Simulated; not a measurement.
# Zr2Al4C5, BLYP: a self-consistent calculation at fixed positions

Program: an electronic-structure code (development build), plane waves with its own PAW datasets. The cell is strained, with displaced atoms. It was generated, and needn't be a real material.

## Input

Lengths are in Å, energies in eV and positions fractional. Keys for the starting density, mixing and convergence are left out.

```yaml
crystal:
  lattice:
    - [3.270965, -0.006812, 0.025742]
    - [-1.641382, 2.816279, -0.013963]
    - [-1.531673, 0.935846, 13.310912]
  atoms:
    - { symbol: Zr, position: [0.633421, 0.36453, 0.888585] }
    - { symbol: Al, position: [0.173136, 0.817173, 0.523168] }
    - { symbol: Al, position: [0.345562, 0.659838, 0.058359] }
    - { symbol: C, position: [0.022575, 0.008512, 0.004212] }
    - { symbol: C, position: [0.255496, 0.723774, 0.804119] }
    - { symbol: Al, position: [0.065684, 0.950354, 0.210309] }
    - { symbol: Zr, position: [0.890779, 0.077641, 0.694657] }
    - { symbol: C, position: [0.504553, 0.484936, 0.594234] }
    - { symbol: C, position: [0.397078, 0.582068, 0.195669] }
    - { symbol: Al, position: [0.444537, 0.524839, 0.350155] }
    - { symbol: C, position: [0.120851, 0.859674, 0.379294] }
kpoints:
  mp_grid: { grid: [6, 6, 2], shift: [0.0, 0.5, 0.0] }
magnetization:
  spin_polarized: false
scf:
  occupations: { method: fermi_dirac }
  lower_state_search: "off"
hamiltonian:
  pseudopotentials: { kind: paw }
  xc: blyp
basis:
  ecutwfc: 420
```

## Result

- Free energy: -11817.4934 eV per cell, -1074.3176 eV per atom (its zero depends on the PAW datasets)
- Energy extrapolated to zero smearing: -11817.4621 eV per cell
- Valence electrons: 56
- k-points at the start of the run: 36
- Spin: not polarised

Electrons near each atom are the smooth valence density's integral over a sphere (radii in Å: Zr 1.40, Al 1.40, C 1.06). The spheres may overlap, only waves up to 11 Å⁻¹ are summed, and the values aren't ionic charges.

| Atom | Electrons |
|---|---|
| Zr 1 | 10.50 |
| Al 2 | 2.85 |
| Al 3 | 3.32 |
| C 4 | 4.03 |
| C 5 | 4.04 |
| Al 6 | 3.42 |
| Zr 7 | 10.39 |
| C 8 | 4.02 |
| C 9 | 4.39 |
| Al 10 | 3.34 |
| C 11 | 4.21 |

Long-wave Fourier components of the smooth valence density, as its integral over the cell times exp(-iG·r), in electrons:

| h k l | d, Å | Re | Im |
|---|---|---|---|
| 0 0 1 | 13.323 | 4.22 | 12.0 |
| 0 0 2 | 6.661 | -5.47 | 2.57 |
| 0 0 3 | 4.441 | 3.25 | 3.36 |
| 0 0 4 | 3.331 | -5.59 | 6.10 |
| 1 -1 -1 | 2.823 | -0.19 | -2.01 |
| 1 0 0 | 2.818 | 0.21 | 0.76 |
| 1 -1 0 | 2.810 | 5.02 | -0.59 |
| 0 1 0 | 2.806 | 0.17 | -0.77 |
| 1 0 -1 | 2.789 | 4.60 | 0.65 |
| 0 1 1 | 2.785 | 3.52 | -0.92 |
| 1 0 1 | 2.726 | -8.32 | 2.34 |
| 1 -1 -2 | 2.715 | -9.55 | -0.98 |
| 0 1 -1 | 2.708 | -7.45 | -3.81 |
| 1 -1 1 | 2.682 | -2.03 | -3.26 |

This state isn't known to be the ground state.
